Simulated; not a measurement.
# LuS2Rb, a composed functional: a self-consistent calculation at fixed positions

Program: an electronic-structure code (development build), plane waves with its own PAW datasets. The cell is a known structure type with other elements put in, at an estimated volume. It was generated, and needn't be a real material.

## Input

Lengths are in Å, energies in eV and positions fractional. Keys for the starting density, mixing and convergence are left out.

```yaml
crystal:
  lattice:
    - [2.025536, 3.508328, 0.0]
    - [-2.025536, 3.508328, 0.0]
    - [-2.025536, 1.169439, 7.671509]
  atoms:
    - { symbol: Lu, position: [0.5, 0.0, 0.5] }
    - { symbol: S, position: [0.2305, 0.539, 0.6915] }
    - { symbol: S, position: [0.7695, 0.461, 0.3085] }
    - { symbol: Rb, position: [0.0, 0.0, 0.0] }
kpoints:
  mp_grid: { grid: [5, 5, 3], shift: [0.0, 0.5, 0.0] }
magnetization:
  spin_polarized: false
scf:
  occupations: { method: fermi_dirac }
  lower_state_search: "off"
hamiltonian:
  pseudopotentials: { kind: paw }
  xc: { exchange: r2scan, correlation: pbe }
basis:
  ecutwfc: 500
```

## Result

- Free energy: -19839.5872 eV per cell, -4959.8968 eV per atom (its zero depends on the PAW datasets)
- Energy extrapolated to zero smearing: -19839.5872 eV per cell
- Valence electrons: 46
- k-points at the start of the run: 24
- Spin: not polarised

Electrons near each atom are the smooth valence density's integral over a sphere (radii in Å: Lu 1.40, S 1.32, Rb 1.40). The spheres may overlap, only waves up to 11 Å⁻¹ are summed, and the values aren't ionic charges.

| Atom | Electrons |
|---|---|
| Lu 1 | 22.70 |
| S 2 | 5.42 |
| S 3 | 5.42 |
| Rb 4 | 7.49 |

Long-wave Fourier components of the smooth valence density, as its integral over the cell times exp(-iG·r), in electrons:

| h k l | d, Å | Re | Im |
|---|---|---|---|
| 0 0 1 | 7.671 | -19.3 | 0.00 |
| 0 0 2 | 3.836 | 19.0 | 0.00 |
| 1 0 0 | 3.468 | -12.7 | 0.00 |
| 0 1 1 | 3.468 | -12.7 | 0.00 |
| 1 1 0 | 3.468 | -12.7 | 0.00 |
| 1 0 -1 | 3.356 | 16.7 | 0.00 |
| 0 1 0 | 3.356 | 16.7 | 0.00 |
| 1 1 1 | 3.356 | 16.7 | 0.00 |
| 1 0 1 | 2.995 | 26.1 | 0.00 |
| 0 1 2 | 2.995 | 26.1 | 0.00 |
| 1 1 -1 | 2.995 | 26.1 | 0.00 |
| 1 0 -2 | 2.790 | -9.96 | 0.00 |
| 1 1 2 | 2.790 | -9.96 | 0.00 |
| 0 1 -1 | 2.790 | -9.96 | 0.00 |

This state isn't known to be the ground state.
